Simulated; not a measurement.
# Ca2Ni2Ga4, PBE: a self-consistent calculation at fixed positions

Program: an electronic-structure code (development build), plane waves with its own PAW datasets. The cell is strained, with displaced atoms. It was generated, and needn't be a real material.

## Input

Lengths are in Å, energies in eV and positions fractional. Keys for the starting density, mixing and convergence are left out.

```yaml
crystal:
  lattice:
    - [3.928326, -0.151208, -0.135017]
    - [2.157262, -5.344645, -0.274939]
    - [0.231556, -0.278573, -6.77856]
  atoms:
    - { symbol: Ca, position: [0.501119, 0.142673, 0.28451] }
    - { symbol: Ca, position: [0.57335, 0.878773, 0.731391] }
    - { symbol: Ni, position: [0.225232, 0.44228, 0.748845] }
    - { symbol: Ni, position: [0.698811, 0.565509, 0.220125] }
    - { symbol: Ga, position: [0.149708, 0.675553, 0.442259] }
    - { symbol: Ga, position: [0.978609, 0.274452, 0.976597] }
    - { symbol: Ga, position: [0.782736, 0.298098, 0.537738] }
    - { symbol: Ga, position: [0.163627, 0.695883, 0.047857] }
kpoints:
  mp_grid: { grid: [5, 4, 3], shift: [0.0, 0.0, 0.0] }
magnetization:
  spin_polarized: false
scf:
  occupations: { method: fermi_dirac }
  lower_state_search: "off"
hamiltonian:
  pseudopotentials: { kind: paw }
  xc: pbe
basis:
  ecutwfc: 420
```

## Result

- Free energy: -30447.1777 eV per cell, -3805.8972 eV per atom (its zero depends on the PAW datasets)
- Energy extrapolated to zero smearing: -30447.1090 eV per cell
- Valence electrons: 108
- k-points at the start of the run: 31
- Spin: not polarised

Electrons near each atom are the smooth valence density's integral over a sphere (radii in Å: Ca 1.40, Ni 1.38, Ga 1.40). The spheres may overlap, only waves up to 11 Å⁻¹ are summed, and the values aren't ionic charges.

| Atom | Electrons |
|---|---|
| Ca 1 | 8.69 |
| Ca 2 | 8.57 |
| Ni 3 | 17.93 |
| Ni 4 | 17.92 |
| Ga 5 | 12.28 |
| Ga 6 | 12.32 |
| Ga 7 | 12.23 |
| Ga 8 | 12.23 |

Long-wave Fourier components of the smooth valence density, as its integral over the cell times exp(-iG·r), in electrons:

| h k l | d, Å | Re | Im |
|---|---|---|---|
| 0 0 1 | 6.752 | 0.63 | -2.78 |
| 0 1 0 | 5.246 | -33.5 | -1.22 |
| 0 1 1 | 4.305 | 9.93 | 4.06 |
| 0 1 -1 | 3.997 | -12.9 | 0.03 |
| 1 1 0 | 3.756 | 0.55 | 3.18 |
| 1 0 0 | 3.585 | 8.32 | -3.12 |
| 1 1 1 | 3.413 | -17.7 | -19.1 |
| 0 0 2 | 3.376 | -6.39 | -4.98 |
| 1 0 1 | 3.210 | 24.9 | -0.56 |
| 1 1 -1 | 3.165 | 6.89 | -0.10 |
| 1 0 -1 | 3.124 | -9.21 | -11.4 |
| 0 1 2 | 2.943 | 10.7 | 1.97 |
| 0 1 -2 | 2.745 | 5.28 | -7.90 |
| 1 2 0 | 2.705 | -16.4 | 2.17 |

This state isn't known to be the ground state.
